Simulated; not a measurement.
# I6Tl2Pb2, r2SCAN: a self-consistent calculation at fixed positions

Program: an electronic-structure code (development build), plane waves with its own PAW datasets. The cell is a slab in vacuum. It was generated, and needn't be a real material.

## Input

Lengths are in Å, energies in eV and positions fractional. Keys for the starting density, mixing and convergence are left out.

```yaml
crystal:
  lattice:
    - [11.942237, 0.0, 0.0]
    - [-0.068915, 10.158968, 0.0]
    - [0.0, 0.0, 18.68498565]
  atoms:
    - { symbol: I, position: [0.758954, 0.935435, 0.54452241] }
    - { symbol: I, position: [0.273568, 0.751109, 0.45491071] }
    - { symbol: Tl, position: [0.74028, 0.274798, 0.5450893] }
    - { symbol: Tl, position: [0.260832, 0.428406, 0.45898506] }
    - { symbol: I, position: [0.928478, 0.529486, 0.52530511] }
    - { symbol: I, position: [0.475144, 0.150017, 0.49602444] }
    - { symbol: I, position: [0.073314, 0.131699, 0.4848247] }
    - { symbol: I, position: [0.571196, 0.538959, 0.48875065] }
    - { symbol: Pb, position: [0.99286, 0.836642, 0.47743184] }
    - { symbol: Pb, position: [0.483204, 0.843962, 0.50058026] }
kpoints:
  mp_grid: { grid: [2, 2, 1], shift: [0.0, 0.5, 0.0] }
magnetization:
  spin_polarized: false
scf:
  occupations: { method: cold, width: 0.0635 }
  lower_state_search: "off"
hamiltonian:
  pseudopotentials: { kind: paw }
  xc: r2scan
efield:
  axis: 3
  dipole_correction: true
basis:
  ecutwfc: 500
```

## Result

- Free energy: -91931.0085 eV per cell, -9193.1008 eV per atom (its zero depends on the PAW datasets)
- Energy extrapolated to zero smearing: -91931.0085 eV per cell
- Valence electrons: 156
- k-points at the start of the run: 2
- Spin: not polarised

Electrons near each atom are the smooth valence density's integral over a sphere (radii in Å: I 1.40, Tl 1.40, Pb 1.40). The spheres may overlap, only waves up to 11 Å⁻¹ are summed, and the values aren't ionic charges.

| Atom | Electrons |
|---|---|
| I 1 | 15.07 |
| I 2 | 15.14 |
| Tl 3 | 11.11 |
| Tl 4 | 11.09 |
| I 5 | 15.06 |
| I 6 | 15.07 |
| I 7 | 15.06 |
| I 8 | 15.07 |
| Pb 9 | 11.73 |
| Pb 10 | 11.82 |

Long-wave Fourier components of the smooth valence density, as the integral over the cell of the density times exp(-iG·r), in electrons:

| h k l | d, Å | Re | Im |
|---|---|---|---|
| 0 0 1 | 18.685 | -151 | -2.11 |
| 1 0 0 | 11.942 | -4.51 | 3.92 |
| 0 1 0 | 10.159 | 4.94 | 8.93 |
| 1 0 1 | 10.062 | -11.9 | -2.19 |
| 1 0 -1 | 10.062 | 21.3 | -5.21 |
| 0 0 2 | 9.342 | 136 | 4.08 |
| 0 1 1 | 8.925 | -0.38 | -5.80 |
| 0 1 -1 | 8.925 | -9.26 | -11.1 |
| 1 -1 0 | 7.764 | -4.66 | 2.01 |
| 1 1 0 | 7.712 | 7.47 | 3.47 |
| 1 0 2 | 7.358 | 25.4 | 0.32 |
| 1 0 -2 | 7.358 | -35.6 | 5.86 |
| 1 -1 1 | 7.170 | 3.90 | -4.80 |
| 1 -1 -1 | 7.170 | 4.13 | 2.12 |

This state isn't known to be the ground state.
